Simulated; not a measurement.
# Cl8SbI3, BLYP: a self-consistent calculation at fixed positions

Program: an electronic-structure code (development build), plane waves with its own PAW datasets. The cell is strained, with displaced atoms. It was generated, and needn't be a real material.

## Input

Lengths are in Å, energies in eV and positions fractional. Keys for the starting density, mixing and convergence are left out.

```yaml
crystal:
  lattice:
    - [6.965066, -0.001866, -0.002058]
    - [1.02137, 6.90803, 6.6e-05]
    - [0.953051, 0.07878, 7.594347]
  atoms:
    - { symbol: Cl, position: [0.512189, 0.231763, 0.910764] }
    - { symbol: Cl, position: [0.46793, 0.757783, 0.094414] }
    - { symbol: Cl, position: [0.869182, 0.241478, 0.493922] }
    - { symbol: Cl, position: [0.155641, 0.785609, 0.502033] }
    - { symbol: Cl, position: [0.709419, 0.712116, 0.417915] }
    - { symbol: Cl, position: [0.293488, 0.302874, 0.541182] }
    - { symbol: Sb, position: [0.008752, 0.529915, 0.496381] }
    - { symbol: I, position: [0.027933, 0.01661, 0.018433] }
    - { symbol: I, position: [0.661789, 0.220861, 0.150806] }
    - { symbol: I, position: [0.320514, 0.754449, 0.841315] }
    - { symbol: Cl, position: [0.116389, 0.463601, 0.205882] }
    - { symbol: Cl, position: [0.918681, 0.519474, 0.78512] }
kpoints:
  mp_grid: { grid: [3, 3, 3], shift: [0.0, 0.5, 0.5] }
magnetization:
  spin_polarized: false
scf:
  occupations: { method: fermi_dirac, width: 0.0739 }
  lower_state_search: "off"
hamiltonian:
  pseudopotentials: { kind: paw }
  xc: blyp
basis:
  ecutwfc: 420
```

## Result

- Free energy: -37771.6877 eV per cell, -3147.6406 eV per atom (its zero depends on the PAW datasets)
- Energy extrapolated to zero smearing: -37771.6877 eV per cell
- Valence electrons: 122
- k-points at the start of the run: 14
- Spin: not polarised

Electrons near each atom are the smooth valence density's integral over a sphere (radii in Å: Cl 1.28, Sb 1.40, I 1.40). The spheres may overlap, only waves up to 11 Å⁻¹ are summed, and the values aren't ionic charges.

| Atom | Electrons |
|---|---|
| Cl 1 | 6.26 |
| Cl 2 | 6.20 |
| Cl 3 | 6.25 |
| Cl 4 | 6.33 |
| Cl 5 | 6.20 |
| Cl 6 | 6.24 |
| Sb 7 | 13.56 |
| I 8 | 15.06 |
| I 9 | 15.09 |
| I 10 | 15.05 |
| Cl 11 | 6.29 |
| Cl 12 | 6.31 |

Long-wave Fourier components of the smooth valence density, as its integral over the cell times exp(-iG·r), in electrons:

| h k l | d, Å | Re | Im |
|---|---|---|---|
| 0 0 1 | 7.595 | 8.64 | -3.41 |
| 0 1 0 | 6.908 | -7.54 | 0.42 |
| 1 0 0 | 6.840 | 15.8 | -6.49 |
| 1 0 1 | 5.420 | -0.09 | -1.56 |
| 1 1 0 | 5.252 | 14.8 | 1.66 |
| 0 1 1 | 5.137 | 11.8 | -6.44 |
| 0 1 -1 | 5.084 | 41.1 | -0.88 |
| 1 0 -1 | 4.801 | -32.4 | -1.71 |
| 1 -1 0 | 4.545 | -28.0 | -0.35 |
| 1 1 1 | 4.540 | 41.3 | -2.31 |
| 1 1 -1 | 4.129 | 23.3 | -4.00 |
| 1 -1 1 | 4.033 | 8.02 | -2.75 |
| 0 0 2 | 3.797 | 24.1 | -1.47 |
| 1 -1 -1 | 3.779 | 1.02 | 3.72 |

This state isn't known to be the ground state.
